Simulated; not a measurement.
# Zn2O2CaP2Hg, PBE: a self-consistent calculation at fixed positions

Program: an electronic-structure code (development build), plane waves with its own PAW datasets. The cell is a crystal's, with a point defect. It was generated, and needn't be a real material.

## Input

Lengths are in Å, energies in eV and positions fractional. Keys for the starting density, mixing and convergence are left out.

```yaml
crystal:
  lattice:
    - [2.730535, 4.767422, 0.002525]
    - [-2.764818, 4.787216, -0.001207]
    - [0.005527, 0.001127, 8.237996]
  atoms:
    - { symbol: Zn, position: [0.670181, 0.650767, 0.707078] }
    - { symbol: Zn, position: [0.338913, 0.317573, 0.305128] }
    - { symbol: O, position: [0.633768, 0.655608, 0.451088] }
    - { symbol: O, position: [0.358956, 0.342981, 0.578331] }
    - { symbol: Ca, position: [0.975279, 0.019673, 0.004663] }
    - { symbol: P, position: [0.695437, 0.672757, 0.253555] }
    - { symbol: P, position: [0.319045, 0.339246, 0.751455] }
    - { symbol: Hg, position: [0.075128, 0.875813, 0.506559] }
kpoints:
  mp_grid: { grid: [4, 4, 3], shift: [0.5, 0.0, 0.5] }
magnetization:
  spin_polarized: false
scf:
  occupations: { method: fermi_dirac, width: 0.0146 }
  lower_state_search: "off"
hamiltonian:
  pseudopotentials: { kind: paw }
  xc: pbe
total_charge: 1
basis:
  ecutwfc: 420
```

## Result

- Free energy: -24915.1825 eV per cell, -3114.3978 eV per atom (its zero depends on the PAW datasets)
- Energy extrapolated to zero smearing: -24915.1795 eV per cell
- Valence electrons: 75
- k-points at the start of the run: 24
- Spin: not polarised

Electrons near each atom are the smooth valence density's integral over a sphere (radii in Å: Zn 1.40, O 0.95, Ca 1.40, P 1.39, Hg 1.40). The spheres may overlap, only waves up to 11 Å⁻¹ are summed, and the values aren't ionic charges.

| Atom | Electrons |
|---|---|
| Zn 1 | 10.81 |
| Zn 2 | 10.72 |
| O 3 | 5.64 |
| O 4 | 5.87 |
| Ca 5 | 8.11 |
| P 6 | 4.67 |
| P 7 | 5.79 |
| Hg 8 | 18.44 |

Long-wave Fourier components of the smooth valence density, as its integral over the cell times exp(-iG·r), in electrons:

| h k l | d, Å | Re | Im |
|---|---|---|---|
| 0 0 1 | 8.238 | -27.4 | 1.73 |
| 0 1 0 | 4.778 | -0.36 | 9.75 |
| 1 1 0 | 4.777 | 6.11 | 4.70 |
| 1 0 0 | 4.749 | 2.16 | -5.93 |
| 0 1 -1 | 4.135 | 12.0 | -9.04 |
| 1 1 1 | 4.133 | 5.19 | -2.89 |
| 1 1 -1 | 4.132 | -10.1 | -5.82 |
| 0 1 1 | 4.131 | -4.45 | -13.2 |
| 0 0 2 | 4.119 | 7.76 | -1.56 |
| 1 0 1 | 4.117 | -5.42 | 8.28 |
| 1 0 -1 | 4.112 | 9.36 | 8.29 |
| 0 1 -2 | 3.122 | 16.3 | 9.52 |
| 1 1 2 | 3.120 | 23.5 | 1.75 |
| 1 1 -2 | 3.119 | 27.3 | 5.85 |

This state isn't known to be the ground state.
